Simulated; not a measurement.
# Cu2Bi2Ba2, LDA: a self-consistent calculation at fixed positions

Program: an electronic-structure code (development build), plane waves with its own PAW datasets. The cell is a slab in vacuum. It was generated, and needn't be a real material.

## Input

Lengths are in Å, energies in eV and positions fractional. Keys for the starting density, mixing and convergence are left out.

```yaml
crystal:
  lattice:
    - [9.372043, 0.0, 0.0]
    - [-0.006003, -4.691451, 0.0]
    - [0.0, 0.0, 19.95701758]
  atoms:
    - { symbol: Cu, position: [0.738147, 0.214821, 0.57408466], spin: 1.0 }
    - { symbol: Cu, position: [0.224377, 0.289488, 0.43174971], spin: 1.0 }
    - { symbol: Bi, position: [0.261665, 0.292849, 0.57271714], spin: 0.0 }
    - { symbol: Bi, position: [0.754206, 0.21802, 0.42591534], spin: 0.0 }
    - { symbol: Ba, position: [0.974316, 0.745193, 0.49911745], spin: 0.0 }
    - { symbol: Ba, position: [0.503031, 0.753715, 0.47968401], spin: 0.0 }
kpoints:
  mp_grid: { grid: [2, 4, 1], shift: [0.5, 0.5, 0.0] }
magnetization:
  spin_polarized: true
scf:
  occupations: { method: gaussian, width: 0.0282 }
hamiltonian:
  pseudopotentials: { kind: paw }
  xc: lda
efield:
  axis: 3
  dipole_correction: true
basis:
  ecutwfc: 420
```

## Result

- Free energy: -48838.8282 eV per cell, -8139.8047 eV per atom (its zero depends on the PAW datasets)
- Energy extrapolated to zero smearing: -48838.8276 eV per cell
- Valence electrons: 88
- k-points at the start of the run: 4
- Spin: collinear, with every site's spin moment under 0.01 μB

Electrons near each atom are the smooth valence density's integral over a sphere (radii in Å: Cu 1.40, Bi 1.40, Ba 1.40). The spheres may overlap, only waves up to 11 Å⁻¹ are summed, and the values aren't ionic charges.

| Atom | Electrons |
|---|---|
| Cu 1 | 18.08 |
| Cu 2 | 18.12 |
| Bi 3 | 12.78 |
| Bi 4 | 12.89 |
| Ba 5 | 7.33 |
| Ba 6 | 7.33 |

Long-wave Fourier components of the smooth valence density, as the integral over the cell of the density times exp(-iG·r), in electrons:

| h k l | d, Å | Re | Im |
|---|---|---|---|
| 0 0 1 | 19.957 | -79.7 | -0.77 |
| 0 0 2 | 9.979 | 57.5 | 1.64 |
| 1 0 0 | 9.372 | 0.84 | 1.83 |
| 1 0 1 | 8.483 | -4.22 | -2.87 |
| 1 0 -1 | 8.483 | 2.53 | 0.04 |
| 1 0 2 | 6.831 | 7.53 | 2.81 |
| 1 0 -2 | 6.831 | -5.84 | -2.12 |
| 0 0 3 | 6.652 | -27.9 | -2.65 |
| 1 0 3 | 5.425 | -10.3 | -1.82 |
| 1 0 -3 | 5.425 | 8.66 | 3.63 |
| 0 0 4 | 4.989 | -1.38 | 3.77 |
| 0 1 0 | 4.691 | -1.23 | -42.8 |
| 2 0 0 | 4.686 | -43.3 | -3.94 |
| 0 1 1 | 4.567 | 2.34 | 38.3 |

This state isn't known to be the ground state.
